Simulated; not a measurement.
# ClO4Bi2, r2SCAN: a self-consistent calculation at fixed positions

Program: an electronic-structure code (development build), plane waves with its own PAW datasets. The cell is a crystal's, with a point defect. It was generated, and needn't be a real material.

## Input

Lengths are in Å, energies in eV and positions fractional. Keys for the starting density, mixing and convergence are left out.

```yaml
crystal:
  lattice:
    - [3.833498, -0.003084, -0.002546]
    - [-0.003084, 3.827472, -0.000685]
    - [-0.005876, -0.001582, 8.851436]
  atoms:
    - { symbol: Cl, position: [0.085944, 0.986677, 0.506765] }
    - { symbol: O, position: [0.448071, 0.968606, 0.843823] }
    - { symbol: O, position: [0.046116, 0.540442, 0.836191] }
    - { symbol: O, position: [0.509527, 0.956374, 0.175759] }
    - { symbol: O, position: [0.039836, 0.405073, 0.114597] }
    - { symbol: Bi, position: [0.465293, 0.493021, 0.69684] }
    - { symbol: Bi, position: [0.533528, 0.548003, 0.290722] }
kpoints:
  mp_grid: { grid: [5, 5, 2], shift: [0.5, 0.0, 0.5] }
magnetization:
  spin_polarized: false
scf:
  occupations: { method: fermi_dirac }
  lower_state_search: "off"
hamiltonian:
  pseudopotentials: { kind: paw }
  xc: r2scan
total_charge: 2
basis:
  ecutwfc: 500
```

## Result

- Free energy: -28178.7147 eV per cell, -4025.5307 eV per atom (its zero depends on the PAW datasets)
- Energy extrapolated to zero smearing: -28178.5761 eV per cell
- Valence electrons: 59
- k-points at the start of the run: 25
- Spin: not polarised

Electrons near each atom are the smooth valence density's integral over a sphere (radii in Å: Cl 1.28, O 0.95, Bi 1.40). The spheres may overlap, only waves up to 11 Å⁻¹ are summed, and the values aren't ionic charges.

| Atom | Electrons |
|---|---|
| Cl 1 | 6.07 |
| O 2 | 5.23 |
| O 3 | 5.30 |
| O 4 | 5.47 |
| O 5 | 5.09 |
| Bi 6 | 12.54 |
| Bi 7 | 12.68 |

Long-wave Fourier components of the smooth valence density, as its integral over the cell times exp(-iG·r), in electrons:

| h k l | d, Å | Re | Im |
|---|---|---|---|
| 0 0 1 | 8.851 | -1.00 | 0.75 |
| 0 0 2 | 4.426 | -19.0 | -1.76 |
| 1 0 0 | 3.833 | -15.0 | -6.27 |
| 0 1 0 | 3.828 | -13.2 | 3.58 |
| 1 0 -1 | 3.519 | -2.94 | -1.78 |
| 1 0 1 | 3.516 | 8.34 | 1.89 |
| 0 1 -1 | 3.514 | -0.10 | 0.56 |
| 0 1 1 | 3.513 | 0.93 | -2.79 |
| 0 0 3 | 2.950 | -6.29 | 0.14 |
| 1 0 -2 | 2.900 | 18.1 | -0.99 |
| 1 0 2 | 2.896 | 17.2 | -0.96 |
| 0 1 -2 | 2.896 | 17.1 | -4.35 |
| 0 1 2 | 2.894 | 8.53 | -2.04 |
| 1 -1 0 | 2.711 | 1.94 | 3.94 |

This state isn't known to be the ground state.
